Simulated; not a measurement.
# Ag4Sb2, a composed functional: a self-consistent calculation at fixed positions

Program: an electronic-structure code (development build), plane waves with its own PAW datasets. The cell is a known structure type with other elements put in, at an estimated volume. It was generated, and needn't be a real material.

## Input

Lengths are in Å, energies in eV and positions fractional. Keys for the starting density, mixing and convergence are left out.

```yaml
crystal:
  lattice:
    - [4.287048, 0.0, 0.0]
    - [0.0, 4.287048, 0.0]
    - [0.0, 0.0, 6.541376]
  atoms:
    - { symbol: Ag, position: [0.0, 0.0, 0.0] }
    - { symbol: Ag, position: [0.5, 0.5, 0.0] }
    - { symbol: Sb, position: [0.5, 0.0, 0.7] }
    - { symbol: Sb, position: [0.0, 0.5, 0.3] }
    - { symbol: Ag, position: [0.5, 0.0, 0.27] }
    - { symbol: Ag, position: [0.0, 0.5, 0.73] }
kpoints:
  mp_grid: { grid: [3, 3, 2], shift: [0, 0, 0] }
magnetization:
  spin_polarized: false
scf:
  occupations: { method: fermi_dirac, width: 0.0273 }
hamiltonian:
  pseudopotentials: { kind: paw }
  xc:
    exchange: pbe
    correlation: pbe
    exx: { coeff: 0.141, omega: 0.306 }
basis:
  ecutwfc: 420
```

## Result

The hybrid ran on the mesh above. Its free energy and density were then corrected to a 4×4×3 mesh, by adding the change that a PBE run showed between the two meshes.

- Free energy: -43342.8064 eV per cell, -7223.8011 eV per atom (its zero depends on the PAW datasets)
- Valence electrons: 106
- k-points at the start of the run: 6
- Spin: not polarised

Electrons near each atom are the smooth valence density's integral over a sphere (radii in Å: Ag 1.40, Sb 1.40). The spheres may overlap, only waves up to 11 Å⁻¹ are summed, and the values aren't ionic charges.

| Atom | Electrons |
|---|---|
| Ag 1 | 18.22 |
| Ag 2 | 18.22 |
| Sb 3 | 13.06 |
| Sb 4 | 13.06 |
| Ag 5 | 18.15 |
| Ag 6 | 18.15 |

Long-wave Fourier components of the smooth valence density, as its integral over the cell times exp(-iG·r), in electrons:

| h k l | d, Å | Re | Im |
|---|---|---|---|
| 0 0 1 | 6.541 | 22.1 | 0.00 |
| 0 1 1 | 3.586 | 0.00 | -8.82 |
| 0 1 -1 | 3.586 | 0.00 | 8.82 |
| 1 0 1 | 3.586 | 0.00 | 8.82 |
| 1 0 -1 | 3.586 | 0.00 | -8.82 |
| 0 0 2 | 3.271 | -14.5 | 0.00 |
| 1 1 0 | 3.031 | -17.8 | 0.00 |
| 1 -1 0 | 3.031 | -17.8 | 0.00 |
| 1 1 1 | 2.750 | 31.6 | 0.00 |
| 1 1 -1 | 2.750 | 31.6 | 0.00 |
| 1 -1 1 | 2.750 | 31.6 | 0.00 |
| 1 -1 -1 | 2.750 | 31.6 | 0.00 |
| 0 1 2 | 2.600 | 0.00 | -3.54 |
| 0 1 -2 | 2.600 | 0.00 | 3.54 |

This state isn't known to be the ground state.
